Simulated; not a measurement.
# Mn3ZnNi, PBE: a self-consistent calculation at fixed positions

Program: an electronic-structure code (development build), plane waves with its own PAW datasets. The cell is a known structure type with other elements put in, at an estimated volume. It was generated, and needn't be a real material.

## Input

Lengths are in Å, energies in eV and positions fractional. Keys for the starting density, mixing and convergence are left out.

```yaml
crystal:
  lattice:
    - [3.989246, 0.0, 0.0]
    - [0.0, 3.989246, 0.0]
    - [0.0, 0.0, 3.989246]
  atoms:
    - { symbol: Mn, position: [0.0, 0.5, 0.5] }
    - { symbol: Mn, position: [0.5, 0.0, 0.5] }
    - { symbol: Mn, position: [0.5, 0.5, 0.0] }
    - { symbol: Zn, position: [0.0, 0.0, 0.0] }
    - { symbol: Ni, position: [0.5, 0.5, 0.5] }
kpoints:
  mp_grid: { grid: [5, 5, 5], shift: [0.0, 0.0, 0.0] }
magnetization:
  spin_polarized: false
scf:
  occupations: { method: fermi_dirac }
  lower_state_search: "off"
hamiltonian:
  pseudopotentials: { kind: paw }
  xc: pbe
basis:
  ecutwfc: 420
```

## Result

- Free energy: -20847.3503 eV per cell, -4169.4701 eV per atom (its zero depends on the PAW datasets)
- Energy extrapolated to zero smearing: -20847.1581 eV per cell
- Valence electrons: 75
- k-points at the start of the run: 10
- Spin: not polarised

Electrons near each atom are the smooth valence density's integral over a sphere (radii in Å: Mn 1.40, Zn 1.40, Ni 1.38). The spheres may overlap, only waves up to 11 Å⁻¹ are summed, and the values aren't ionic charges.

| Atom | Electrons |
|---|---|
| Mn 1 | 15.27 |
| Mn 2 | 15.27 |
| Mn 3 | 15.27 |
| Zn 4 | 11.20 |
| Ni 5 | 20.20 |

Long-wave Fourier components of the smooth valence density, as its integral over the cell times exp(-iG·r), in electrons:

| h k l | d, Å | Re | Im |
|---|---|---|---|
| 0 0 1 | 3.989 | -17.6 | 0.00 |
| 0 1 0 | 3.989 | -17.6 | 0.00 |
| 1 0 0 | 3.989 | -17.6 | 0.00 |
| 0 1 1 | 2.821 | 11.3 | 0.00 |
| 0 1 -1 | 2.821 | 11.3 | 0.00 |
| 1 0 1 | 2.821 | 11.3 | 0.00 |
| 1 0 -1 | 2.821 | 11.3 | 0.00 |
| 1 1 0 | 2.821 | 11.3 | 0.00 |
| 1 -1 0 | 2.821 | 11.3 | 0.00 |
| 1 1 1 | 2.303 | 21.1 | 0.00 |
| 1 1 -1 | 2.303 | 21.1 | 0.00 |
| 1 -1 1 | 2.303 | 21.1 | 0.00 |
| 1 -1 -1 | 2.303 | 21.1 | 0.00 |
| 0 0 2 | 1.995 | 39.0 | 0.00 |

This state isn't known to be the ground state.
